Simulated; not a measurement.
# Zn3Ge2S8K2, r2SCAN: a self-consistent calculation at fixed positions

Program: an electronic-structure code (development build), plane waves with its own PAW datasets. The cell is a known structure type with other elements put in, at an estimated volume, with no exact symmetry. It was generated, and needn't be a real material.

## Input

Lengths are in Å, energies in eV and positions fractional. Keys for the starting density, mixing and convergence are left out.

```yaml
crystal:
  lattice:
    - [4.35253519, 3.95073868, -0.02678935]
    - [4.4259434, -4.03498211, -0.05291079]
    - [0.79479226, -0.0369527, -8.97934906]
  atoms:
    - { symbol: Zn, position: [0.648707, 0.340699, 0.481521] }
    - { symbol: Zn, position: [0.135265, 0.834353, 0.503693] }
    - { symbol: Zn, position: [0.494564, 0.511944, 0.011963] }
    - { symbol: Ge, position: [0.100926, 0.413358, 0.280992] }
    - { symbol: Ge, position: [0.576656, 0.912788, 0.718903] }
    - { symbol: S, position: [0.212364, 0.265902, 0.450122] }
    - { symbol: S, position: [0.726744, 0.773077, 0.556999] }
    - { symbol: S, position: [0.236761, 0.27857, 0.077729] }
    - { symbol: S, position: [0.726464, 0.763259, 0.925571] }
    - { symbol: S, position: [0.766965, 0.371998, 0.277656] }
    - { symbol: S, position: [0.624694, 0.221574, 0.740395] }
    - { symbol: S, position: [0.096778, 0.754344, 0.248419] }
    - { symbol: S, position: [0.241055, 0.88078, 0.74687] }
    - { symbol: K, position: [0.611672, 0.928191, 0.209352] }
    - { symbol: K, position: [0.057276, 0.338675, 0.777084] }
kpoints:
  mp_grid: { grid: [3, 3, 2], shift: [0.0, 0.0, 0.5] }
magnetization:
  spin_polarized: false
scf:
  occupations: { method: fermi_dirac }
  lower_state_search: "off"
hamiltonian:
  pseudopotentials: { kind: paw }
  xc: r2scan
basis:
  ecutwfc: 500
```

## Result

- Free energy: -28919.5154 eV per cell, -1927.9677 eV per atom (its zero depends on the PAW datasets)
- Energy extrapolated to zero smearing: -28919.5154 eV per cell
- Valence electrons: 130
- k-points at the start of the run: 9
- Spin: not polarised

Electrons near each atom are the smooth valence density's integral over a sphere (radii in Å: Zn 1.40, Ge 1.40, S 1.32, K 1.40). The spheres may overlap, only waves up to 11 Å⁻¹ are summed, and the values aren't ionic charges.

| Atom | Electrons |
|---|---|
| Zn 1 | 11.63 |
| Zn 2 | 11.12 |
| Zn 3 | 11.34 |
| Ge 4 | 14.69 |
| Ge 5 | 14.73 |
| S 6 | 5.88 |
| S 7 | 5.82 |
| S 8 | 5.56 |
| S 9 | 5.51 |
| S 10 | 5.98 |
| S 11 | 5.78 |
| S 12 | 5.57 |
| S 13 | 5.64 |
| K 14 | 7.89 |
| K 15 | 7.92 |

Long-wave Fourier components of the smooth valence density, as its integral over the cell times exp(-iG·r), in electrons:

| h k l | d, Å | Re | Im |
|---|---|---|---|
| 0 0 1 | 8.972 | -14.8 | -1.52 |
| 0 1 0 | 5.948 | -7.23 | -2.00 |
| 1 0 0 | 5.841 | -8.13 | 1.43 |
| 0 1 1 | 5.127 | -18.0 | 21.1 |
| 1 0 1 | 5.036 | -19.7 | -15.4 |
| 0 1 -1 | 4.803 | -0.26 | -18.0 |
| 1 0 -1 | 4.766 | -3.21 | 13.5 |
| 0 0 2 | 4.486 | -9.09 | -0.40 |
| 1 1 0 | 4.368 | -11.0 | 0.28 |
| 1 1 1 | 4.087 | -0.82 | -2.62 |
| 1 -1 0 | 3.992 | -6.58 | 8.01 |
| 1 1 -1 | 3.785 | -14.1 | -1.59 |
| 0 1 2 | 3.710 | -3.39 | -8.03 |
| 1 0 2 | 3.666 | -7.41 | 11.0 |

This state isn't known to be the ground state.
